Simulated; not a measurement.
# S8Rh4, r2SCAN: a self-consistent calculation at fixed positions

Program: an electronic-structure code (development build), plane waves with its own PAW datasets. The cell is a slab in vacuum. It was generated, and needn't be a real material.

## Input

Lengths are in Å, energies in eV and positions fractional. Keys for the starting density, mixing and convergence are left out.

```yaml
crystal:
  lattice:
    - [5.598925, 0.0, 0.0]
    - [-0.010799, -5.695855, 0.0]
    - [0.0, 0.0, 21.49235108]
  atoms:
    - { symbol: S, position: [0.376194, 0.350146, 0.53366717] }
    - { symbol: S, position: [0.863877, 0.610128, 0.47256644] }
    - { symbol: S, position: [0.626784, 0.11773, 0.39548954] }
    - { symbol: S, position: [0.074895, 0.877468, 0.60451046] }
    - { symbol: S, position: [0.654864, 0.655012, 0.58896572] }
    - { symbol: S, position: [0.142956, 0.35989, 0.40010126] }
    - { symbol: S, position: [0.340292, 0.803024, 0.45577792] }
    - { symbol: S, position: [0.85441, 0.103912, 0.51707438] }
    - { symbol: Rh, position: [0.962044, 0.99612, 0.43303781] }
    - { symbol: Rh, position: [0.475388, 0.012108, 0.55923928] }
    - { symbol: Rh, position: [0.957443, 0.462426, 0.55618912] }
    - { symbol: Rh, position: [0.503403, 0.485565, 0.43561515] }
kpoints:
  mp_grid: { grid: [3, 3, 1], shift: [0.5, 0.0, 0.0] }
magnetization:
  spin_polarized: false
scf:
  occupations: { method: cold, width: 0.2734 }
  lower_state_search: "off"
hamiltonian:
  pseudopotentials: { kind: paw }
  xc: r2scan
efield:
  axis: 3
  dipole_correction: true
basis:
  ecutwfc: 500
```

## Result

- Free energy: -32906.1795 eV per cell, -2742.1816 eV per atom (its zero depends on the PAW datasets)
- Energy extrapolated to zero smearing: -32906.1542 eV per cell
- Valence electrons: 116
- k-points at the start of the run: 5
- Spin: not polarised

Electrons near each atom are the smooth valence density's integral over a sphere (radii in Å: S 1.32, Rh 1.40). The spheres may overlap, only waves up to 11 Å⁻¹ are summed, and the values aren't ionic charges.

| Atom | Electrons |
|---|---|
| S 1 | 5.64 |
| S 2 | 5.76 |
| S 3 | 5.42 |
| S 4 | 5.10 |
| S 5 | 5.47 |
| S 6 | 5.30 |
| S 7 | 5.56 |
| S 8 | 5.87 |
| Rh 9 | 16.86 |
| Rh 10 | 16.52 |
| Rh 11 | 16.81 |
| Rh 12 | 16.83 |

Long-wave Fourier components of the smooth valence density, as its integral over the cell times exp(-iG·r), in electrons:

| h k l | d, Å | Re | Im |
|---|---|---|---|
| 0 0 1 | 21.492 | -104 | -2.65 |
| 0 0 2 | 10.746 | 74.1 | 3.96 |
| 0 0 3 | 7.164 | -35.3 | -3.28 |
| 0 1 0 | 5.696 | 0.57 | -4.38 |
| 1 0 0 | 5.599 | 0.38 | 6.78 |
| 0 1 1 | 5.506 | -4.06 | 4.54 |
| 0 1 -1 | 5.506 | 4.21 | 3.50 |
| 1 0 1 | 5.418 | -0.23 | -5.53 |
| 1 0 -1 | 5.418 | -0.17 | -7.05 |
| 0 0 4 | 5.373 | -0.48 | 0.88 |
| 0 1 2 | 5.033 | 3.53 | -3.88 |
| 0 1 -2 | 5.033 | -6.74 | -2.29 |
| 1 0 2 | 4.965 | -0.01 | 4.11 |
| 1 0 -2 | 4.965 | -0.25 | 5.81 |

This state isn't known to be the ground state.
